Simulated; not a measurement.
# Yb4Zn4Sn4, PBE +U: a self-consistent calculation at fixed positions

Program: an electronic-structure code (development build), plane waves with its own PAW datasets. The cell matches entry 1527807 of the Crystallography Open Database, at 1.022 times its volume per atom.

## Input

Lengths are in Å, energies in eV and positions fractional. Keys for the starting density, mixing and convergence are left out.

```yaml
crystal:
  lattice:
    - [4.6824402, 0.0, 7.52977478]
    - [-2.3412201, 4.05511005, 0.0]
    - [4.6824402, 0.0, -7.52977478]
  atoms:
    - { symbol: Yb, position: [0.125, 0.0, 0.875] }
    - { symbol: Yb, position: [0.625, 0.0, 0.375] }
    - { symbol: Yb, position: [0.375, 0.0, 0.625] }
    - { symbol: Yb, position: [0.875, 0.0, 0.125] }
    - { symbol: Zn, position: [0.1976, 0.6667, 0.1357] }
    - { symbol: Zn, position: [0.6976, 0.6667, 0.6357] }
    - { symbol: Zn, position: [0.11425, 0.3333, 0.55235] }
    - { symbol: Zn, position: [0.61425, 0.3333, 0.05235] }
    - { symbol: Sn, position: [0.40555, 0.6667, 0.92775] }
    - { symbol: Sn, position: [0.90555, 0.6667, 0.42775] }
    - { symbol: Sn, position: [0.3222, 0.3333, 0.3444] }
    - { symbol: Sn, position: [0.8222, 0.3333, 0.8444] }
kpoints:
  mp_grid: { grid: [3, 5, 3], shift: [0.5, 0.0, 0.5] }
magnetization:
  spin_polarized: true
scf:
  occupations: { method: fermi_dirac }
hamiltonian:
  pseudopotentials: { kind: paw }
  xc: pbe
  hubbard:
    projectors: all-electron-ortho-atomic
    sites: [{ species: Yb, l: f, u_eff: 5.17 }]
basis:
  ecutwfc: 420
```

## Result

- Free energy: -92557.8108 eV per cell, -7713.1509 eV per atom (its zero depends on the PAW datasets)
- Energy extrapolated to zero smearing: -92557.7772 eV per cell
- Valence electrons: 200
- k-points at the start of the run: 23
- Spin: collinear, with every site's spin moment under 0.01 μB

Electrons near each atom are the smooth valence density's integral over a sphere (radii in Å: Yb 1.40, Zn 1.40, Sn 1.40). The spheres may overlap, only waves up to 11 Å⁻¹ are summed, and the values aren't ionic charges.

| Atom | Electrons |
|---|---|
| Yb 1 | 22.15 |
| Yb 2 | 22.15 |
| Yb 3 | 22.15 |
| Yb 4 | 22.15 |
| Zn 5 | 11.25 |
| Zn 6 | 11.25 |
| Zn 7 | 11.25 |
| Zn 8 | 11.25 |
| Sn 9 | 12.34 |
| Sn 10 | 12.34 |
| Sn 11 | 12.34 |
| Sn 12 | 12.34 |

Long-wave Fourier components of the smooth valence density, as its integral over the cell times exp(-iG·r), in electrons:

| h k l | d, Å | Re | Im |
|---|---|---|---|
| 1 0 1 | 4.055 | 36.5 | -0.01 |
| 1 -1 1 | 4.055 | 36.5 | -0.01 |
| 0 1 0 | 4.055 | 36.5 | 0.00 |
| 2 0 -2 | 3.765 | -9.96 | -15.8 |
| 0 0 2 | 3.570 | 16.7 | 2.67 |
| 0 1 -2 | 3.570 | -16.7 | 2.66 |
| 2 0 0 | 3.570 | -16.7 | 2.65 |
| 2 -1 0 | 3.570 | 16.7 | -2.65 |
| 1 1 -1 | 3.570 | 16.7 | -2.66 |
| 1 -1 -1 | 3.570 | -16.7 | 2.66 |
| 1 0 -3 | 2.759 | -88.6 | 7.08 |
| 1 1 -3 | 2.759 | -88.6 | 7.08 |
| 3 0 -1 | 2.759 | -88.6 | 7.06 |
| 3 -1 -1 | 2.759 | -88.6 | 7.06 |

This state isn't known to be the ground state.
